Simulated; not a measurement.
# Au2FeGeS4, PBE: a self-consistent calculation at fixed positions

Program: an electronic-structure code (development build), plane waves with its own PAW datasets. The cell is a known structure type with other elements put in, then strained and with its atoms displaced. It was generated, and needn't be a real material.

## Input

Lengths are in Å, energies in eV and positions fractional. Keys for the starting density, mixing and convergence are left out.

```yaml
crystal:
  lattice:
    - [0.0927, 5.449273, -0.009975]
    - [5.180265, 0.0927, 0.062789]
    - [2.574519, 2.780831, -5.202948]
  atoms:
    - { symbol: Au, position: [0.731807, 0.260404, 0.551188] }
    - { symbol: Au, position: [0.239393, 0.703621, 0.526863] }
    - { symbol: Fe, position: [0.978606, 0.987435, 0.046654] }
    - { symbol: Ge, position: [0.521785, 0.521374, 0.969278] }
    - { symbol: S, position: [0.107738, 0.143965, 0.263324] }
    - { symbol: S, position: [0.824119, 0.333107, 0.826186] }
    - { symbol: S, position: [0.615403, 0.582964, 0.244004] }
    - { symbol: S, position: [0.353352, 0.89987, 0.745568] }
kpoints:
  mp_grid: { grid: [4, 4, 4], shift: [0.5, 0.5, 0.0] }
magnetization:
  spin_polarized: false
scf:
  occupations: { method: fermi_dirac }
  lower_state_search: "off"
hamiltonian:
  pseudopotentials: { kind: paw }
  xc: pbe
basis:
  ecutwfc: 420
```

## Result

- Free energy: -38679.8448 eV per cell, -4834.9806 eV per atom (its zero depends on the PAW datasets)
- Energy extrapolated to zero smearing: -38679.7177 eV per cell
- Valence electrons: 92
- k-points at the start of the run: 32
- Spin: not polarised

Electrons near each atom are the smooth valence density's integral over a sphere (radii in Å: Au 1.40, Fe 1.40, Ge 1.40, S 1.32). The spheres may overlap, only waves up to 11 Å⁻¹ are summed, and the values aren't ionic charges.

| Atom | Electrons |
|---|---|
| Au 1 | 18.27 |
| Au 2 | 18.03 |
| Fe 3 | 15.83 |
| Ge 4 | 13.62 |
| S 5 | 5.51 |
| S 6 | 6.05 |
| S 7 | 5.66 |
| S 8 | 5.59 |

Long-wave Fourier components of the smooth valence density, as its integral over the cell times exp(-iG·r), in electrons:

| h k l | d, Å | Re | Im |
|---|---|---|---|
| 0 0 1 | 5.228 | -3.79 | 5.42 |
| 1 0 1 | 4.839 | 1.09 | -1.37 |
| 1 0 0 | 4.822 | 0.83 | 3.90 |
| 0 1 0 | 4.684 | -2.99 | -0.39 |
| 0 1 1 | 4.596 | 7.57 | -3.44 |
| 1 1 1 | 3.820 | -3.34 | -1.28 |
| 1 -1 0 | 3.688 | -3.42 | 0.17 |
| 1 1 0 | 3.106 | 46.4 | -5.76 |
| 1 1 2 | 3.063 | 42.5 | 0.73 |
| 1 -1 1 | 3.043 | 43.0 | -17.3 |
| 1 -1 -1 | 2.986 | 39.8 | 16.6 |
| 1 0 2 | 2.942 | 3.02 | -6.34 |
| 1 0 -1 | 2.930 | 3.72 | 10.4 |
| 0 1 -1 | 2.924 | 3.14 | 5.56 |

This state isn't known to be the ground state.
